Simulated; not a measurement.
# In5TmRh, a composed functional: a self-consistent calculation at fixed positions

Program: an electronic-structure code (development build), plane waves with its own PAW datasets. The cell is a known structure type with other elements put in, at an estimated volume. It was generated, and needn't be a real material.

## Input

Lengths are in Å, energies in eV and positions fractional. Keys for the starting density, mixing and convergence are left out.

```yaml
crystal:
  lattice:
    - [4.66487553, 0.0, 0.0]
    - [0.0, 4.66487553, 0.0]
    - [0.0, 0.0, 7.55484179]
  atoms:
    - { symbol: In, position: [0.5, 0.5, 0.0] }
    - { symbol: Tm, position: [0.0, 0.0, 0.0] }
    - { symbol: Rh, position: [0.0, 0.0, 0.5] }
    - { symbol: In, position: [0.5, 0.0, 0.30078] }
    - { symbol: In, position: [0.0, 0.5, 0.30078] }
    - { symbol: In, position: [0.5, 0.0, 0.69922] }
    - { symbol: In, position: [0.0, 0.5, 0.69922] }
kpoints:
  mp_grid: { grid: [4, 4, 3], shift: [0.0, 0.0, 0.0] }
magnetization:
  spin_polarized: false
scf:
  occupations: { method: fermi_dirac, width: 0.0428 }
  lower_state_search: standard
hamiltonian:
  pseudopotentials: { kind: paw }
  xc: { exchange: r2scan, correlation: pbesol }
basis:
  ecutwfc: 500
```

## Result

- Free energy: -47463.6053 eV per cell, -6780.5150 eV per atom (its zero depends on the PAW datasets)
- Energy extrapolated to zero smearing: -47463.5632 eV per cell
- Valence electrons: 105
- k-points at the start of the run: 26 (the crystal's symmetry wasn't imposed)
- Spin: not polarised

Electrons near each atom are the smooth valence density's integral over a sphere (radii in Å: In 1.40, Tm 1.40, Rh 1.40). The spheres may overlap, only waves up to 11 Å⁻¹ are summed, and the values aren't ionic charges.

| Atom | Electrons |
|---|---|
| In 1 | 11.47 |
| Tm 2 | 20.89 |
| Rh 3 | 16.35 |
| In 4 | 11.48 |
| In 5 | 11.48 |
| In 6 | 11.48 |
| In 7 | 11.48 |

Long-wave Fourier components of the smooth valence density, as its integral over the cell times exp(-iG·r), in electrons:

| h k l | d, Å | Re | Im |
|---|---|---|---|
| 0 0 1 | 7.555 | 2.58 | 0.00 |
| 0 1 0 | 4.665 | 23.1 | 0.00 |
| 1 0 0 | 4.665 | 23.1 | 0.00 |
| 0 1 1 | 3.969 | -4.31 | 0.00 |
| 0 1 -1 | 3.969 | -4.31 | 0.00 |
| 1 0 1 | 3.969 | -4.31 | 0.00 |
| 1 0 -1 | 3.969 | -4.31 | 0.00 |
| 0 0 2 | 3.777 | 10.5 | 0.00 |
| 1 1 0 | 3.299 | 3.59 | 0.00 |
| 1 -1 0 | 3.299 | 3.59 | 0.00 |
| 1 1 1 | 3.023 | 22.1 | 0.00 |
| 1 1 -1 | 3.023 | 22.1 | 0.00 |
| 1 -1 1 | 3.023 | 22.1 | 0.00 |
| 1 -1 -1 | 3.023 | 22.1 | 0.00 |

This state isn't known to be the ground state.
